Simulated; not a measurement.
# S4In2Cr, PBE with spin-orbit coupling: a self-consistent calculation at fixed positions

Program: an electronic-structure code (development build), plane waves with its own PAW datasets. The cell is a known structure type with other elements put in, at an estimated volume. It was generated, and needn't be a real material.

## Input

Lengths are in Å, energies in eV and positions fractional. Keys for the starting density, mixing and convergence are left out.

```yaml
crystal:
  lattice:
    - [0.0, 5.395692, 0.0]
    - [5.395692, 0.0, 0.0]
    - [2.697846, 2.697846, -5.394747]
  atoms:
    - { symbol: S, position: [0.35, 0.39, 0.74] }
    - { symbol: S, position: [0.61, 0.09, 0.26] }
    - { symbol: S, position: [0.91, 0.87, 0.74] }
    - { symbol: S, position: [0.13, 0.65, 0.26] }
    - { symbol: In, position: [0.75, 0.25, 0.5] }
    - { symbol: Cr, position: [0.0, 0.0, 0.0], spin: 3, spin_axis: [0.98295, 0.17982, 0.0384] }
    - { symbol: In, position: [0.5, 0.5, 0.0] }
kpoints:
  mp_grid: { grid: [4, 4, 4], shift: [0.0, 0.0, 0.5] }
magnetization:
  noncollinear: true
  spin_orbit: true
scf:
  occupations: { method: fermi_dirac, width: 0.0241 }
hamiltonian:
  pseudopotentials: { kind: paw_fr }
  xc: pbe
basis:
  ecutwfc: 420
```

## Result

- Free energy: -18188.4374 eV per cell, -2598.3482 eV per atom (its zero depends on the PAW datasets)
- Energy extrapolated to zero smearing: -18188.4341 eV per cell
- Valence electrons: 64
- k-points at the start of the run: 64
- Spin: spinor wavefunctions
- Total spin moment of the cell: about (3.9, 0.7, 0.1) μB

Electrons near each atom are the smooth valence density's integral over a sphere (radii in Å: S 1.32, In 1.40, Cr 1.40). The spheres may overlap, only waves up to 11 Å⁻¹ are summed, and the values aren't ionic charges. The spin moments are the program's own, under a smooth weight round each atom that overlaps its neighbours', so an atom can show some of a neighbour's spin and they needn't add up to the total.

| Atom | Electrons | Spin moment (x, y, z), μB |
|---|---|---|
| S 1 | 5.44 | 0.06, 0.01, 0.00 |
| S 2 | 5.44 | 0.06, 0.01, 0.00 |
| S 3 | 5.44 | 0.06, 0.01, 0.00 |
| S 4 | 5.44 | 0.06, 0.01, 0.00 |
| In 5 | 11.63 | 0.04, 0.01, 0.00 |
| Cr 6 | 13.43 | 2.96, 0.54, 0.12 |
| In 7 | 11.63 | 0.05, 0.01, 0.00 |

Long-wave Fourier components of the smooth valence density, as its integral over the cell times exp(-iG·r), in electrons:

| h k l | d, Å | Re | Im |
|---|---|---|---|
| 0 0 1 | 5.395 | 10.9 | 0.00 |
| 0 1 0 | 4.826 | 2.33 | -8.46 |
| 1 0 0 | 4.826 | 2.33 | 8.46 |
| 0 1 1 | 4.826 | 2.33 | 8.46 |
| 1 0 1 | 4.826 | 2.33 | -8.46 |
| 1 1 1 | 3.815 | 10.4 | 0.00 |
| 1 -1 0 | 3.815 | 10.4 | 0.00 |
| 1 1 0 | 3.115 | 25.2 | 11.1 |
| 1 -1 1 | 3.115 | 25.2 | 11.1 |
| 1 -1 -1 | 3.115 | 25.2 | -11.1 |
| 1 1 2 | 3.115 | 25.2 | -11.1 |
| 0 1 -1 | 2.993 | 1.39 | 8.22 |
| 1 0 -1 | 2.993 | 1.39 | -8.22 |
| 0 1 2 | 2.993 | 1.39 | -8.22 |

This state isn't known to be the ground state.
